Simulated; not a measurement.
# VFe2Sn, r2SCAN: a self-consistent calculation at fixed positions

Program: an electronic-structure code (development build), plane waves with its own PAW datasets. The cell is a known structure type with other elements put in, at an estimated volume. It was generated, and needn't be a real material.

## Input

Lengths are in Å, energies in eV and positions fractional. Keys for the starting density, mixing and convergence are left out.

```yaml
crystal:
  lattice:
    - [0.0, 3.015315, 3.015315]
    - [3.015315, 0.0, 3.015315]
    - [3.015315, 3.015315, 0.0]
  atoms:
    - { symbol: V, position: [0.5, 0.5, 0.5] }
    - { symbol: Fe, position: [0.25, 0.25, 0.25] }
    - { symbol: Fe, position: [0.75, 0.75, 0.75] }
    - { symbol: Sn, position: [0.0, 0.0, 0.0] }
kpoints:
  mp_grid: { grid: [5, 5, 5], shift: [0.0, 0.0, 0.0] }
magnetization:
  spin_polarized: false
scf:
  occupations: { method: fermi_dirac }
  lower_state_search: "off"
hamiltonian:
  pseudopotentials: { kind: paw }
  xc: r2scan
basis:
  ecutwfc: 500
```

## Result

- Free energy: -17926.4037 eV per cell, -4481.6009 eV per atom (its zero depends on the PAW datasets)
- Energy extrapolated to zero smearing: -17926.2971 eV per cell
- Valence electrons: 59
- k-points at the start of the run: 10
- Spin: not polarised

Electrons near each atom are the smooth valence density's integral over a sphere (radii in Å: V 1.40, Fe 1.40, Sn 1.40). The spheres may overlap, only waves up to 11 Å⁻¹ are summed, and the values aren't ionic charges.

| Atom | Electrons |
|---|---|
| V 1 | 12.27 |
| Fe 2 | 15.97 |
| Fe 3 | 15.97 |
| Sn 4 | 12.67 |

Long-wave Fourier components of the smooth valence density, as the integral over the cell of the density times exp(-iG·r), in electrons:

| h k l | d, Å | Re | Im |
|---|---|---|---|
| 0 1 1 | 3.015 | -6.54 | 0.00 |
| 1 0 1 | 3.015 | -6.54 | 0.00 |
| 1 1 0 | 3.015 | -6.54 | 0.00 |
| 0 1 -1 | 2.132 | 29.5 | 0.00 |
| 1 0 -1 | 2.132 | 29.5 | 0.00 |
| 1 1 2 | 2.132 | 29.5 | 0.00 |
| 1 2 1 | 2.132 | 29.5 | 0.00 |
| 1 -1 0 | 2.132 | 29.5 | 0.00 |
| 2 1 1 | 2.132 | 29.5 | 0.00 |
| 0 1 2 | 1.818 | -0.42 | 0.00 |
| 0 2 1 | 1.818 | -0.42 | 0.00 |
| 1 0 2 | 1.818 | -0.42 | 0.00 |
| 1 1 -1 | 1.818 | -0.42 | 0.00 |
| 1 2 0 | 1.818 | -0.42 | 0.00 |

This state isn't known to be the ground state. Spin polarisation was switched off, and a magnetic state may lie much lower.
